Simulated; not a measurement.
# Au8Li8, a composed functional: a self-consistent calculation at fixed positions

Program: an electronic-structure code (development build), plane waves with its own PAW datasets. The cell is a slab in vacuum. It was generated, and needn't be a real material.

## Input

Lengths are in Å, energies in eV and positions fractional. Keys for the starting density, mixing and convergence are left out.

```yaml
crystal:
  lattice:
    - [4.288742, 0.0, 0.0]
    - [2.224775, -3.704369, 0.0]
    - [0.0, 0.0, 30.90324505]
  atoms:
    - { symbol: Au, position: [0.777276, 0.804927, 0.27505202] }
    - { symbol: Au, position: [0.047832, 0.14205, 0.39372217] }
    - { symbol: Au, position: [0.364468, 0.504333, 0.51141185] }
    - { symbol: Au, position: [0.66815, 0.837046, 0.63248019] }
    - { symbol: Li, position: [0.716174, 0.823028, 0.36403125] }
    - { symbol: Li, position: [0.039044, 0.149842, 0.48834342] }
    - { symbol: Li, position: [0.347861, 0.512151, 0.60220395] }
    - { symbol: Li, position: [0.643468, 0.844528, 0.72494798] }
    - { symbol: Au, position: [0.084288, 0.120862, 0.30395186] }
    - { symbol: Au, position: [0.417407, 0.469306, 0.42338737] }
    - { symbol: Au, position: [0.678566, 0.836057, 0.53974663] }
    - { symbol: Au, position: [0.978371, 0.205906, 0.66302299] }
    - { symbol: Li, position: [0.451547, 0.443873, 0.33136462] }
    - { symbol: Li, position: [0.748986, 0.809149, 0.45267145] }
    - { symbol: Li, position: [0.025279, 0.129496, 0.57195187] }
    - { symbol: Li, position: [0.323498, 0.514529, 0.69568573] }
kpoints:
  mp_grid: { grid: [5, 5, 1], shift: [0.0, 0.0, 0.0] }
magnetization:
  spin_polarized: false
scf:
  occupations: { method: fermi_dirac }
  lower_state_search: "off"
hamiltonian:
  pseudopotentials: { kind: paw }
  xc: { exchange: { rpw86: 0.16, b88: 0.84 }, correlation: pbe }
efield:
  axis: 3
  dipole_correction: true
  amplitude: 0.096
basis:
  ecutwfc: 420
```

## Result

- Free energy: -107219.2671 eV per cell, -6701.2042 eV per atom (its zero depends on the PAW datasets)
- Energy extrapolated to zero smearing: -107219.1856 eV per cell
- Valence electrons: 176
- k-points at the start of the run: 13
- Spin: not polarised

Electrons near each atom are the smooth valence density's integral over a sphere (radii in Å: Au 1.40, Li 1.40). The spheres may overlap, only waves up to 11 Å⁻¹ are summed, and the values aren't ionic charges.

| Atom | Electrons |
|---|---|
| Au 1 | 17.88 |
| Au 2 | 18.04 |
| Au 3 | 18.07 |
| Au 4 | 18.01 |
| Li 5 | 2.90 |
| Li 6 | 3.01 |
| Li 7 | 2.89 |
| Li 8 | 2.45 |
| Au 9 | 18.00 |
| Au 10 | 18.05 |
| Au 11 | 18.04 |
| Au 12 | 17.97 |
| Li 13 | 2.91 |
| Li 14 | 2.95 |
| Li 15 | 2.90 |
| Li 16 | 2.77 |

Long-wave Fourier components of the smooth valence density, as its integral over the cell times exp(-iG·r), in electrons:

| h k l | d, Å | Re | Im |
|---|---|---|---|
| 0 0 1 | 30.903 | -116 | -17.9 |
| 0 0 2 | 15.452 | 8.23 | 3.72 |
| 0 0 3 | 10.301 | 35.4 | 16.9 |
| 0 0 4 | 7.726 | -5.34 | -4.82 |
| 0 0 5 | 6.181 | -21.8 | -21.6 |
| 0 0 6 | 5.151 | 8.81 | 11.8 |
| 0 0 7 | 4.415 | 7.91 | 35.5 |
| 0 0 8 | 3.863 | 1.76 | -67.3 |
| 1 1 0 | 3.747 | -5.13 | -9.04 |
| 1 1 1 | 3.719 | -3.00 | -6.61 |
| 1 1 -1 | 3.719 | -2.63 | 7.26 |
| 0 1 0 | 3.704 | 13.4 | 2.60 |
| 0 1 1 | 3.678 | -3.80 | -5.65 |
| 0 1 -1 | 3.678 | 4.73 | 3.41 |

This state isn't known to be the ground state.
